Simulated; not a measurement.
# Si2As2Ta2, a composed functional: a self-consistent calculation at fixed positions

Program: an electronic-structure code (development build), plane waves with its own PAW datasets. The cell is strained, with displaced atoms. It was generated, and needn't be a real material.

## Input

Lengths are in Å, energies in eV and positions fractional. Keys for the starting density, mixing and convergence are left out.

```yaml
crystal:
  lattice:
    - [3.579617, -0.037485, 0.017928]
    - [-0.037485, 3.526935, -0.012525]
    - [0.040258, -0.028124, 7.978883]
  atoms:
    - { symbol: Si, position: [0.080656, 0.956342, 0.978054] }
    - { symbol: Si, position: [0.462058, 0.436554, 0.975768] }
    - { symbol: As, position: [0.372721, 0.073494, 0.641089] }
    - { symbol: As, position: [0.946897, 0.466359, 0.345939] }
    - { symbol: Ta, position: [0.501512, 0.994565, 0.255994] }
    - { symbol: Ta, position: [0.993524, 0.49149, 0.764355] }
kpoints:
  mp_grid: { grid: [5, 5, 3], shift: [0.5, 0.0, 0.0] }
magnetization:
  spin_polarized: false
scf:
  occupations: { method: fermi_dirac }
  lower_state_search: "off"
hamiltonian:
  pseudopotentials: { kind: paw }
  xc: { exchange: r2scan, correlation: pbe }
basis:
  ecutwfc: 500
```

## Result

- Free energy: -30890.2732 eV per cell, -5148.3789 eV per atom (its zero depends on the PAW datasets)
- Energy extrapolated to zero smearing: -30890.2534 eV per cell
- Valence electrons: 64
- k-points at the start of the run: 38
- Spin: not polarised

Electrons near each atom are the smooth valence density's integral over a sphere (radii in Å: Si 1.40, As 1.40, Ta 1.40). The spheres may overlap, only waves up to 11 Å⁻¹ are summed, and the values aren't ionic charges.

| Atom | Electrons |
|---|---|
| Si 1 | 4.07 |
| Si 2 | 4.07 |
| As 3 | 14.49 |
| As 4 | 14.41 |
| Ta 5 | 11.21 |
| Ta 6 | 11.75 |

Long-wave Fourier components of the smooth valence density, as its integral over the cell times exp(-iG·r), in electrons:

| h k l | d, Å | Re | Im |
|---|---|---|---|
| 0 0 1 | 7.978 | -9.58 | 0.28 |
| 0 0 2 | 3.989 | -19.8 | 2.83 |
| 1 0 0 | 3.579 | 2.70 | -5.20 |
| 0 1 0 | 3.526 | -0.94 | -7.67 |
| 1 0 1 | 3.278 | 8.64 | 2.27 |
| 1 0 -1 | 3.253 | -8.95 | 1.51 |
| 0 1 -1 | 3.234 | -3.51 | 2.47 |
| 0 1 1 | 3.217 | 1.45 | 5.61 |
| 1 0 2 | 2.677 | -11.3 | 14.7 |
| 0 0 3 | 2.659 | 17.4 | 2.93 |
| 0 1 -2 | 2.651 | 3.75 | 18.9 |
| 1 0 -2 | 2.651 | 7.40 | -15.7 |
| 0 1 2 | 2.633 | -0.60 | -15.6 |
| 1 -1 0 | 2.539 | -21.0 | -9.70 |

This state isn't known to be the ground state.
